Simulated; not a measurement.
# Cl6B2, BLYP: a self-consistent calculation at fixed positions

Program: an electronic-structure code (development build), plane waves with its own PAW datasets. The cell is a known structure type with other elements put in, at an estimated volume. It was generated, and needn't be a real material.

## Input

Lengths are in Å, energies in eV and positions fractional. Keys for the starting density, mixing and convergence are left out.

```yaml
crystal:
  lattice:
    - [0.0, 6.539882, 0.0]
    - [5.69938, -3.269941, 0.0]
    - [-1.77548, 3.269941, -5.462695]
  atoms:
    - { symbol: Cl, position: [0.7369, 0.0, 0.0] }
    - { symbol: Cl, position: [0.2631, 0.0, 0.0] }
    - { symbol: Cl, position: [0.30765, 0.1744, 0.5591] }
    - { symbol: Cl, position: [0.69235, 0.8256, 0.4409] }
    - { symbol: Cl, position: [0.17873, 0.55276, 0.1953] }
    - { symbol: Cl, position: [0.82127, 0.44724, 0.8047] }
    - { symbol: B, position: [0.34131, 0.91264, 0.23002] }
    - { symbol: B, position: [0.65869, 0.08736, 0.76998] }
kpoints:
  mp_grid: { grid: [4, 4, 4], shift: [0.0, 0.0, 0.0] }
magnetization:
  spin_polarized: false
scf:
  occupations: { method: fermi_dirac, width: 0.025 }
  lower_state_search: "off"
hamiltonian:
  pseudopotentials: { kind: paw }
  xc: blyp
basis:
  ecutwfc: 420
```

## Result

- Free energy: -6824.3601 eV per cell, -853.0450 eV per atom (its zero depends on the PAW datasets)
- Energy extrapolated to zero smearing: -6824.3601 eV per cell
- Valence electrons: 48
- k-points at the start of the run: 24
- Spin: not polarised

Electrons near each atom are the smooth valence density's integral over a sphere (radii in Å: Cl 1.28, B 1.15). The spheres may overlap, only waves up to 11 Å⁻¹ are summed, and the values aren't ionic charges.

| Atom | Electrons |
|---|---|
| Cl 1 | 6.13 |
| Cl 2 | 6.13 |
| Cl 3 | 6.15 |
| Cl 4 | 6.15 |
| Cl 5 | 6.15 |
| Cl 6 | 6.15 |
| B 7 | 2.40 |
| B 8 | 2.40 |

Long-wave Fourier components of the smooth valence density, as its integral over the cell times exp(-iG·r), in electrons:

| h k l | d, Å | Re | Im |
|---|---|---|---|
| 0 0 1 | 5.463 | 4.86 | 0.00 |
| 0 1 0 | 5.420 | 9.11 | 0.00 |
| 1 0 0 | 5.341 | -2.35 | 0.00 |
| 1 -1 1 | 5.341 | -2.35 | 0.00 |
| 1 -1 0 | 4.689 | -4.72 | 0.00 |
| 1 0 1 | 4.689 | -4.72 | 0.00 |
| 0 1 -1 | 4.629 | -5.57 | 0.00 |
| 0 1 1 | 3.363 | 8.49 | 0.00 |
| 1 0 -1 | 3.304 | 9.06 | 0.00 |
| 1 -1 2 | 3.304 | 9.06 | 0.00 |
| 1 1 0 | 3.285 | -9.22 | 0.00 |
| 1 -2 1 | 3.285 | -9.22 | 0.00 |
| 2 -1 1 | 3.270 | 10.3 | 0.00 |
| 1 0 2 | 2.852 | -11.5 | 0.00 |

This state isn't known to be the ground state.
